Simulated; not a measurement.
# Pt4Na2, a composed functional: a self-consistent calculation at fixed positions

Program: an electronic-structure code (development build), plane waves with its own PAW datasets. The cell is strained, with displaced atoms. It was generated, and needn't be a real material.

## Input

Lengths are in Å, energies in eV and positions fractional. Keys for the starting density, mixing and convergence are left out.

```yaml
crystal:
  lattice:
    - [0.066472, 3.458414, 3.666769]
    - [3.796625, 0.015034, 3.718207]
    - [3.884107, 3.597335, -0.072449]
  atoms:
    - { symbol: Pt, position: [0.429335, 0.535419, 0.518419] }
    - { symbol: Pt, position: [0.002658, 0.492642, 0.492075] }
    - { symbol: Pt, position: [0.499063, 0.550976, 0.936417] }
    - { symbol: Pt, position: [0.511535, 0.024757, 0.51741] }
    - { symbol: Na, position: [0.08111, 0.139743, 0.115657] }
    - { symbol: Na, position: [0.8682, 0.89966, 0.842563] }
kpoints:
  mp_grid: { grid: [4, 4, 4], shift: [0.5, 0.5, 0.5] }
magnetization:
  spin_polarized: false
scf:
  occupations: { method: gaussian, width: 0.0499 }
  lower_state_search: "off"
hamiltonian:
  pseudopotentials: { kind: paw }
  xc: { exchange: rpbe, correlation: lda }
basis:
  ecutwfc: 420
```

## Result

- Free energy: -53513.8289 eV per cell, -8918.9715 eV per atom (its zero depends on the PAW datasets)
- Energy extrapolated to zero smearing: -53513.8264 eV per cell
- Valence electrons: 90
- k-points at the start of the run: 32
- Spin: not polarised

Electrons near each atom are the smooth valence density's integral over a sphere (radii in Å: Pt 1.40, Na 1.40). The spheres may overlap, only waves up to 11 Å⁻¹ are summed, and the values aren't ionic charges.

| Atom | Electrons |
|---|---|
| Pt 1 | 17.39 |
| Pt 2 | 17.41 |
| Pt 3 | 17.35 |
| Pt 4 | 17.41 |
| Na 5 | 8.46 |
| Na 6 | 8.51 |

Long-wave Fourier components of the smooth valence density, as its integral over the cell times exp(-iG·r), in electrons:

| h k l | d, Å | Re | Im |
|---|---|---|---|
| 0 0 1 | 4.366 | -19.2 | 9.21 |
| 1 1 1 | 4.250 | 17.2 | -5.41 |
| 0 1 0 | 4.229 | -15.9 | 3.27 |
| 1 0 0 | 4.145 | -14.4 | -3.31 |
| 0 1 1 | 3.804 | -0.91 | -0.70 |
| 1 1 0 | 3.727 | 1.53 | 1.46 |
| 1 0 1 | 3.517 | 0.74 | -3.38 |
| 1 0 -1 | 2.668 | 11.6 | 10.2 |
| 1 2 1 | 2.656 | -13.2 | -5.20 |
| 1 1 2 | 2.638 | -11.9 | 3.60 |
| 0 1 -1 | 2.602 | 14.1 | 2.53 |
| 1 -1 0 | 2.530 | 9.20 | 11.7 |
| 2 1 1 | 2.515 | -11.8 | 4.17 |
| 0 1 2 | 2.311 | -24.0 | -5.63 |

This state isn't known to be the ground state.
